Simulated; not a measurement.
# Ce2Rb2Te4AgF, revPBE: a self-consistent calculation at fixed positions

Program: an electronic-structure code (development build), plane waves with its own PAW datasets. The cell is a stack of two films. It was generated, and needn't be a real material.

## Input

Lengths are in Å, energies in eV and positions fractional. Keys for the starting density, mixing and convergence are left out.

```yaml
crystal:
  lattice:
    - [4.13804, 0.034583, -0.005485]
    - [-1.215667, -3.814396, -0.030155]
    - [-0.031138, 0.195052, 23.300278]
  atoms:
    - { symbol: Ce, position: [0.615312, 0.853867, 0.285822] }
    - { symbol: Ce, position: [0.319812, 0.185897, 0.74449] }
    - { symbol: Rb, position: [0.276323, 0.159379, 0.059321] }
    - { symbol: Rb, position: [0.905928, 0.485108, 0.51782] }
    - { symbol: Te, position: [0.910298, 0.55693, 0.193497] }
    - { symbol: Te, position: [0.616967, 0.812027, 0.647855] }
    - { symbol: Te, position: [0.24303, 0.152958, 0.393954] }
    - { symbol: Te, position: [0.91927, 0.508388, 0.836257] }
    - { symbol: Ag, position: [0.978258, 0.775434, 0.942595] }
    - { symbol: F, position: [0.463213, 0.284173, 0.957332] }
kpoints:
  mp_grid: { grid: [5, 5, 1], shift: [0.5, 0.5, 0.5] }
magnetization:
  spin_polarized: false
scf:
  occupations: { method: fermi_dirac, width: 0.059 }
  lower_state_search: "off"
hamiltonian:
  pseudopotentials: { kind: paw }
  xc: revpbe
basis:
  ecutwfc: 420
```

## Result

- Free energy: -56067.2447 eV per cell, -5606.7245 eV per atom (its zero depends on the PAW datasets)
- Energy extrapolated to zero smearing: -56067.0974 eV per cell
- Valence electrons: 132
- k-points at the start of the run: 13
- Spin: not polarised

Electrons near each atom are the smooth valence density's integral over a sphere (radii in Å: Ce 1.40, Rb 1.40, Te 1.40, Ag 1.40, F 0.96). The spheres may overlap, only waves up to 11 Å⁻¹ are summed, and the values aren't ionic charges.

| Atom | Electrons |
|---|---|
| Ce 1 | 9.26 |
| Ce 2 | 9.23 |
| Rb 3 | 7.49 |
| Rb 4 | 7.46 |
| Te 5 | 14.17 |
| Te 6 | 14.13 |
| Te 7 | 14.07 |
| Te 8 | 14.15 |
| Ag 9 | 17.88 |
| F 10 | 6.64 |

Long-wave Fourier components of the smooth valence density, as its integral over the cell times exp(-iG·r), in electrons:

| h k l | d, Å | Re | Im |
|---|---|---|---|
| 0 0 1 | 23.298 | 12.5 | 8.19 |
| 0 0 2 | 11.649 | -6.62 | 16.1 |
| 0 0 3 | 7.766 | 8.95 | 13.7 |
| 0 0 4 | 5.824 | -3.11 | 23.1 |
| 0 0 5 | 4.660 | 13.8 | 4.13 |
| 1 0 0 | 3.932 | 16.3 | 4.62 |
| 0 0 6 | 3.883 | 3.37 | 3.70 |
| 1 0 -1 | 3.882 | 21.7 | 2.37 |
| 1 0 1 | 3.872 | 12.0 | -0.27 |
| 0 1 0 | 3.804 | -6.25 | 8.30 |
| 0 1 -1 | 3.764 | -3.88 | 8.42 |
| 0 1 1 | 3.744 | -14.4 | 2.96 |
| 1 0 -2 | 3.734 | -4.68 | -25.7 |
| 1 0 2 | 3.717 | 18.2 | 4.37 |

This state isn't known to be the ground state.
